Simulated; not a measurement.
# Sn2Te2Au2GeMn, r2SCAN: a self-consistent calculation at fixed positions

Program: an electronic-structure code (development build), plane waves with its own PAW datasets. The cell is a stack of two films. It was generated, and needn't be a real material.

## Input

Lengths are in Å, energies in eV and positions fractional. Keys for the starting density, mixing and convergence are left out.

```yaml
crystal:
  lattice:
    - [4.378716, 0.000829, -0.0273]
    - [-2.190076, -3.809396, -0.000666]
    - [-0.067195, 0.040689, 10.64984]
  atoms:
    - { symbol: Sn, position: [0.762008, 0.950903, 0.24024] }
    - { symbol: Sn, position: [0.445313, 0.279827, 0.55832] }
    - { symbol: Te, position: [0.430465, 0.280326, 0.085492] }
    - { symbol: Te, position: [0.136601, 0.626463, 0.414265] }
    - { symbol: Au, position: [0.651115, 0.212011, 0.874682] }
    - { symbol: Ge, position: [0.327344, 0.553231, 0.945522] }
    - { symbol: Mn, position: [0.977413, 0.89527, 0.781358] }
    - { symbol: Au, position: [0.300855, 0.55601, 0.696722] }
kpoints:
  mp_grid: { grid: [5, 5, 2], shift: [0.5, 0.5, 0.0] }
magnetization:
  spin_polarized: false
scf:
  occupations: { method: fermi_dirac, width: 0.0373 }
  lower_state_search: "off"
hamiltonian:
  pseudopotentials: { kind: paw }
  xc: r2scan
basis:
  ecutwfc: 500
```

## Result

- Free energy: -60592.4842 eV per cell, -7574.0605 eV per atom (its zero depends on the PAW datasets)
- Energy extrapolated to zero smearing: -60592.4642 eV per cell
- Valence electrons: 127
- k-points at the start of the run: 26
- Spin: not polarised

Electrons near each atom are the smooth valence density's integral over a sphere (radii in Å: Sn 1.40, Te 1.40, Au 1.40, Ge 1.40, Mn 1.40). The spheres may overlap, only waves up to 11 Å⁻¹ are summed, and the values aren't ionic charges.

| Atom | Electrons |
|---|---|
| Sn 1 | 12.17 |
| Sn 2 | 12.58 |
| Te 3 | 14.58 |
| Te 4 | 14.15 |
| Au 5 | 18.13 |
| Ge 6 | 13.57 |
| Mn 7 | 14.34 |
| Au 8 | 18.26 |

Long-wave Fourier components of the smooth valence density, as its integral over the cell times exp(-iG·r), in electrons:

| h k l | d, Å | Re | Im |
|---|---|---|---|
| 0 0 1 | 10.649 | 10.8 | 24.8 |
| 0 0 2 | 5.324 | -5.82 | 9.83 |
| 0 1 0 | 3.809 | -13.3 | -7.50 |
| 1 -1 0 | 3.797 | 2.49 | 5.95 |
| 1 0 0 | 3.795 | -17.0 | -16.6 |
| 0 1 -1 | 3.595 | 4.15 | -4.40 |
| 1 0 -1 | 3.592 | -22.5 | 12.5 |
| 1 -1 -1 | 3.584 | 5.00 | -0.86 |
| 0 1 1 | 3.578 | 7.09 | -21.6 |
| 1 -1 1 | 3.568 | 5.58 | 2.44 |
| 1 0 1 | 3.559 | -2.97 | 7.42 |
| 0 0 3 | 3.550 | -4.85 | -2.24 |
| 1 0 -2 | 3.112 | -7.90 | -29.9 |
| 0 1 -2 | 3.109 | -9.44 | -19.5 |

This state isn't known to be the ground state.
